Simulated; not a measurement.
# BrEr, PBE: a self-consistent calculation at fixed positions

Program: an electronic-structure code (development build), plane waves with its own PAW datasets. The cell is a known structure type with other elements put in, at an estimated volume. It was generated, and needn't be a real material.

## Input

Lengths are in Å, energies in eV and positions fractional. Keys for the starting density, mixing and convergence are left out.

```yaml
crystal:
  lattice:
    - [0.0, 3.028481, 3.028481]
    - [3.028481, 0.0, 3.028481]
    - [3.028481, 3.028481, 0.0]
  atoms:
    - { symbol: Br, position: [0.0, 0.0, 0.0] }
    - { symbol: Er, position: [0.5, 0.5, 0.5] }
kpoints:
  mp_grid: { grid: [5, 5, 5], shift: [0.0, 0.0, 0.0] }
magnetization:
  spin_polarized: false
scf:
  occupations: { method: fermi_dirac }
  lower_state_search: "off"
hamiltonian:
  pseudopotentials: { kind: paw }
  xc: pbe
basis:
  ecutwfc: 420
```

## Result

- Free energy: -14871.7228 eV per cell, -7435.8614 eV per atom (its zero depends on the PAW datasets)
- Energy extrapolated to zero smearing: -14871.4771 eV per cell
- Valence electrons: 29
- k-points at the start of the run: 10
- Spin: not polarised

Electrons near each atom are the smooth valence density's integral over a sphere (radii in Å: Br 1.40, Er 1.40). The spheres may overlap, only waves up to 11 Å⁻¹ are summed, and the values aren't ionic charges.

| Atom | Electrons |
|---|---|
| Br 1 | 6.15 |
| Er 2 | 20.05 |

Long-wave Fourier components of the smooth valence density, as its integral over the cell times exp(-iG·r), in electrons:

| h k l | d, Å | Re | Im |
|---|---|---|---|
| 0 1 0 | 3.497 | -12.4 | 0.00 |
| 1 0 0 | 3.497 | -12.4 | 0.00 |
| 0 0 1 | 3.497 | -12.4 | 0.00 |
| 1 1 1 | 3.497 | -12.4 | 0.00 |
| 0 1 1 | 3.029 | 17.6 | 0.00 |
| 1 0 1 | 3.029 | 17.6 | 0.00 |
| 1 1 0 | 3.029 | 17.6 | 0.00 |
| 0 1 -1 | 2.142 | 12.3 | 0.00 |
| 1 0 -1 | 2.142 | 12.3 | 0.00 |
| 1 1 2 | 2.142 | 12.3 | 0.00 |
| 1 2 1 | 2.142 | 12.3 | 0.00 |
| 1 -1 0 | 2.142 | 12.3 | 0.00 |
| 2 1 1 | 2.142 | 12.3 | 0.00 |
| 0 2 1 | 1.826 | -8.89 | 0.00 |

This state isn't known to be the ground state.
